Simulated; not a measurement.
# La2Si4Al2, PBE: a self-consistent calculation at fixed positions

Program: an electronic-structure code (development build), plane waves with its own PAW datasets. The cell matches entry 7222181 of the Crystallography Open Database, at 1.040 times its volume per atom.

## Input

Lengths are in Å, energies in eV and positions fractional. Keys for the starting density, mixing and convergence are left out.

```yaml
crystal:
  lattice:
    - [2.125342, 3.681197, 0.0]
    - [-2.125342, 3.681197, 0.0]
    - [0.0, 0.0, 11.586051]
  atoms:
    - { symbol: La, position: [0.0, 0.0, 0.1867] }
    - { symbol: La, position: [0.0, 0.0, 0.8133] }
    - { symbol: Si, position: [0.3333, 0.3334, 0.9935] }
    - { symbol: Si, position: [0.6667, 0.6666, 0.0065] }
    - { symbol: Si, position: [0.3333, 0.3334, 0.3593] }
    - { symbol: Si, position: [0.6667, 0.6666, 0.6407] }
    - { symbol: Al, position: [0.3333, 0.3334, 0.583] }
    - { symbol: Al, position: [0.6667, 0.6666, 0.417] }
kpoints:
  mp_grid: { grid: [5, 5, 2], shift: [0.0, 0.0, 0.5] }
magnetization:
  spin_polarized: false
scf:
  occupations: { method: fermi_dirac }
  lower_state_search: "off"
hamiltonian:
  pseudopotentials: { kind: paw }
  xc: pbe
basis:
  ecutwfc: 420
```

## Result

- Free energy: -16122.5240 eV per cell, -2015.3155 eV per atom (its zero depends on the PAW datasets)
- Energy extrapolated to zero smearing: -16122.4576 eV per cell
- Valence electrons: 44
- k-points at the start of the run: 15
- Spin: not polarised

Electrons near each atom are the smooth valence density's integral over a sphere (radii in Å: La 1.40, Si 1.40, Al 1.40). The spheres may overlap, only waves up to 11 Å⁻¹ are summed, and the values aren't ionic charges.

| Atom | Electrons |
|---|---|
| La 1 | 8.21 |
| La 2 | 8.21 |
| Si 3 | 3.38 |
| Si 4 | 3.38 |
| Si 5 | 3.42 |
| Si 6 | 3.42 |
| Al 7 | 2.09 |
| Al 8 | 2.09 |

Long-wave Fourier components of the smooth valence density, as its integral over the cell times exp(-iG·r), in electrons:

| h k l | d, Å | Re | Im |
|---|---|---|---|
| 0 0 1 | 11.586 | 5.87 | 0.00 |
| 0 0 2 | 5.793 | -4.76 | 0.00 |
| 0 0 3 | 3.862 | -3.62 | 0.00 |
| 0 1 0 | 3.681 | 6.26 | 0.00 |
| 1 1 0 | 3.681 | 6.27 | 0.00 |
| 1 0 0 | 3.681 | 6.27 | 0.00 |
| 0 1 1 | 3.508 | 2.77 | 0.00 |
| 0 1 -1 | 3.508 | 5.44 | 0.00 |
| 1 1 1 | 3.508 | 5.44 | 0.00 |
| 1 1 -1 | 3.508 | 2.77 | 0.00 |
| 1 0 1 | 3.508 | 2.77 | 0.00 |
| 1 0 -1 | 3.508 | 5.44 | 0.00 |
| 0 1 2 | 3.107 | -5.64 | 0.00 |
| 0 1 -2 | 3.107 | -8.51 | 0.00 |

This state isn't known to be the ground state.
